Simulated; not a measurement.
# RhSb3, a composed functional: a self-consistent calculation at fixed positions

Program: an electronic-structure code (development build), plane waves with its own PAW datasets. The cell is a known structure type with other elements put in, at an estimated volume. It was generated, and needn't be a real material.

## Input

Lengths are in Å, energies in eV and positions fractional. Keys for the starting density, mixing and convergence are left out.

```yaml
crystal:
  lattice:
    - [4.612433, 0.0, 0.0]
    - [0.0, 4.612433, 0.0]
    - [0.0, 0.0, 4.612433]
  atoms:
    - { symbol: Rh, position: [0.0, 0.0, 0.0] }
    - { symbol: Sb, position: [0.0, 0.5, 0.5] }
    - { symbol: Sb, position: [0.5, 0.0, 0.5] }
    - { symbol: Sb, position: [0.5, 0.5, 0.0] }
kpoints:
  mp_grid: { grid: [2, 2, 2], shift: [0, 0, 0] }
magnetization:
  spin_polarized: false
scf:
  occupations: { method: fermi_dirac }
hamiltonian:
  pseudopotentials: { kind: paw }
  xc:
    exchange: hjs_pbesol
    correlation: pbesol
    exx: { coeff: 0.257, omega: 0.207 }
basis:
  ecutwfc: 420
```

## Result

The hybrid ran on the mesh above. Its free energy and density were then corrected to a 4×4×4 mesh, by adding the change that a PBEsol run showed between the two meshes.

- Free energy: -25658.0373 eV per cell, -6414.5093 eV per atom (its zero depends on the PAW datasets)
- Valence electrons: 62
- k-points at the start of the run: 4
- Spin: not polarised

Electrons near each atom are the smooth valence density's integral over a sphere (radii in Å: Rh 1.40, Sb 1.40). The spheres may overlap, only waves up to 11 Å⁻¹ are summed, and the values aren't ionic charges.

| Atom | Electrons |
|---|---|
| Rh 1 | 15.95 |
| Sb 2 | 12.92 |
| Sb 3 | 12.92 |
| Sb 4 | 12.92 |

Long-wave Fourier components of the smooth valence density, as its integral over the cell times exp(-iG·r), in electrons:

| h k l | d, Å | Re | Im |
|---|---|---|---|
| 0 0 1 | 4.612 | 2.32 | 0.00 |
| 0 1 0 | 4.612 | 2.32 | 0.00 |
| 1 0 0 | 4.612 | 2.32 | 0.00 |
| 0 1 1 | 3.261 | 2.09 | 0.00 |
| 0 1 -1 | 3.261 | 2.09 | 0.00 |
| 1 0 1 | 3.261 | 2.09 | 0.00 |
| 1 0 -1 | 3.261 | 2.09 | 0.00 |
| 1 1 0 | 3.261 | 2.09 | 0.00 |
| 1 -1 0 | 3.261 | 2.09 | 0.00 |
| 1 1 1 | 2.663 | 33.4 | 0.00 |
| 1 1 -1 | 2.663 | 33.4 | 0.00 |
| 1 -1 1 | 2.663 | 33.4 | 0.00 |
| 1 -1 -1 | 2.663 | 33.4 | 0.00 |
| 0 0 2 | 2.306 | 28.8 | 0.00 |

This state isn't known to be the ground state.
